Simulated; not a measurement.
# Hf5Ce, a composed functional: a self-consistent calculation at fixed positions

Program: an electronic-structure code (development build), plane waves with its own PAW datasets. The cell is a known structure type with other elements put in, then strained and with its atoms displaced. It was generated, and needn't be a real material.

## Input

Lengths are in Å, energies in eV and positions fractional. Keys for the starting density, mixing and convergence are left out.

```yaml
crystal:
  lattice:
    - [2.861248, 4.969526, -0.147568]
    - [-2.664768, 4.856088, -0.16978]
    - [0.018263, -0.150648, 4.804034]
  atoms:
    - { symbol: Hf, position: [0.503767, 0.503995, 0.487808] }
    - { symbol: Hf, position: [0.50403, 0.996267, 0.532037] }
    - { symbol: Hf, position: [0.983223, 0.506675, 0.514317] }
    - { symbol: Ce, position: [0.004669, 0.003915, 0.988587] }
    - { symbol: Hf, position: [0.333227, 0.341317, 0.009522] }
    - { symbol: Hf, position: [0.664487, 0.662053, 0.009974] }
kpoints:
  mp_grid: { grid: [4, 4, 4], shift: [0.5, 0.5, 0.5] }
magnetization:
  spin_polarized: false
scf:
  occupations: { method: fermi_dirac }
  lower_state_search: "off"
hamiltonian:
  pseudopotentials: { kind: paw }
  xc:
    exchange: { pbe: { weight: 1.0, kappa: 1.01, mu: 0.2453 } }
    correlation: { pbe: { weight: 1.0, beta: 0.0564 } }
basis:
  ecutwfc: 420
```

## Result

- Free energy: -85455.3235 eV per cell, -14242.5539 eV per atom (its zero depends on the PAW datasets)
- Energy extrapolated to zero smearing: -85455.1255 eV per cell
- Valence electrons: 142
- k-points at the start of the run: 32
- Spin: not polarised

Electrons near each atom are the smooth valence density's integral over a sphere (radii in Å: Hf 1.40, Ce 1.40). The spheres may overlap, only waves up to 11 Å⁻¹ are summed, and the values aren't ionic charges.

| Atom | Electrons |
|---|---|
| Hf 1 | 24.45 |
| Hf 2 | 24.51 |
| Hf 3 | 24.42 |
| Ce 4 | 9.44 |
| Hf 5 | 24.33 |
| Hf 6 | 24.36 |

Long-wave Fourier components of the smooth valence density, as its integral over the cell times exp(-iG·r), in electrons:

| h k l | d, Å | Re | Im |
|---|---|---|---|
| 1 1 0 | 4.902 | -34.1 | -2.83 |
| 1 0 0 | 4.898 | -36.3 | 3.02 |
| 0 0 1 | 4.796 | -13.3 | 2.58 |
| 0 1 0 | 4.730 | -37.1 | 2.04 |
| 1 1 -1 | 3.543 | 7.07 | 7.48 |
| 1 0 -1 | 3.467 | 5.50 | -4.17 |
| 0 1 -1 | 3.436 | 4.70 | -6.84 |
| 1 0 1 | 3.388 | 4.95 | -2.29 |
| 1 1 1 | 3.324 | 6.56 | -3.60 |
| 0 1 1 | 3.304 | 4.31 | 3.46 |
| 2 1 0 | 2.864 | 21.4 | -2.28 |
| 1 2 0 | 2.764 | 20.3 | 0.46 |
| 1 -1 0 | 2.761 | 20.6 | -1.01 |
| 2 1 -1 | 2.516 | 48.2 | 0.48 |

This state isn't known to be the ground state.
